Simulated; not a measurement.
# MnO9Si2Li, revPBE: a self-consistent calculation at fixed positions

Program: an electronic-structure code (development build), plane waves with its own PAW datasets. The system is an isolated atom, molecule or cluster in a periodic box.

## Input

Lengths are in Å, energies in eV and positions fractional. Keys for the starting density, mixing and convergence are left out.

```yaml
crystal:
  lattice:
    - [18.938774, 0.0, 0.0]
    - [0.0, 18.938774, 0.0]
    - [0.0, 0.0, 18.938774]
  atoms:
    - { symbol: Mn, position: [0.5, 0.5, 0.5], spin: 4.5 }
    - { symbol: O, position: [0.5, 0.514910721, 0.395469824] }
    - { symbol: O, position: [0.5, 0.596298631, 0.540190397] }
    - { symbol: Si, position: [0.5, 0.594210371, 0.622579455] }
    - { symbol: O, position: [0.5, 0.514910721, 0.646502908] }
    - { symbol: Si, position: [0.5, 0.594210371, 0.371546371] }
    - { symbol: O, position: [0.567400263, 0.632449942, 0.399862903] }
    - { symbol: O, position: [0.432599737, 0.632449942, 0.650895987] }
    - { symbol: O, position: [0.5, 0.596298631, 0.289157312] }
    - { symbol: O, position: [0.432599737, 0.632449942, 0.399862903] }
    - { symbol: Li, position: [0.420159556, 0.635460292, 0.49954814] }
    - { symbol: O, position: [0.567400263, 0.632449942, 0.650895987] }
    - { symbol: O, position: [0.592089238, 0.458826016, 0.525379445] }
kpoints:
  mp_grid: { grid: [1, 1, 1], shift: [0.0, 0.0, 0.0] }
magnetization:
  spin_polarized: true
scf:
  occupations: { method: fermi_dirac }
hamiltonian:
  pseudopotentials: { kind: paw }
  xc: revpbe
basis:
  ecutwfc: 420
```

## Result

- Free energy: -10491.2089 eV per cell, -807.0161 eV per atom (its zero depends on the PAW datasets)
- Energy extrapolated to zero smearing: -10491.1104 eV per cell
- Valence electrons: 80
- k-points at the start of the run: 1
- Spin: collinear
- Total spin moment of the cell: about -2.0 μB

Electrons near each atom are the smooth valence density's integral over a sphere (radii in Å: Mn 1.40, O 0.95, Si 1.40, Li 1.40). The spheres may overlap, only waves up to 11 Å⁻¹ are summed, and the values aren't ionic charges. The spin moments are the program's own, from other spheres that don't overlap.

| Atom | Electrons | Spin moment, μB |
|---|---|---|
| Mn 1 | 14.20 | 3.28 |
| O 2 | 5.75 | -0.15 |
| O 3 | 5.84 | -0.09 |
| Si 4 | 8.53 | 0.01 |
| O 5 | 5.60 | -0.53 |
| Si 6 | 8.51 | 0.01 |
| O 7 | 5.56 | -0.66 |
| O 8 | 5.60 | -0.55 |
| O 9 | 5.55 | -0.66 |
| O 10 | 5.71 | -0.39 |
| Li 11 | 3.16 | 0.00 |
| O 12 | 5.55 | -0.66 |
| O 13 | 5.25 | -0.84 |

Long-wave Fourier components of the smooth valence density, as its integral over the cell times exp(-iG·r), in electrons:

| h k l | d, Å | Re | Im |
|---|---|---|---|
| 0 0 1 | 18.939 | -60.8 | 0.34 |
| 0 1 0 | 18.939 | -66.5 | 30.6 |
| 1 0 0 | 18.939 | -75.6 | 2.15 |
| 0 1 1 | 13.392 | 52.1 | -20.8 |
| 0 1 -1 | 13.392 | 50.7 | -20.4 |
| 1 0 1 | 13.392 | 56.9 | -2.06 |
| 1 0 -1 | 13.392 | 57.9 | -2.18 |
| 1 1 0 | 13.392 | 64.9 | -31.1 |
| 1 -1 0 | 13.392 | 61.4 | 26.2 |
| 1 1 1 | 10.934 | -50.8 | 21.6 |
| 1 1 -1 | 10.934 | -50.1 | 21.6 |
| 1 -1 1 | 10.934 | -45.7 | -17.1 |
| 1 -1 -1 | 10.934 | -48.4 | -16.6 |
| 0 0 2 | 9.469 | 21.5 | -1.80 |

This state isn't known to be the ground state.
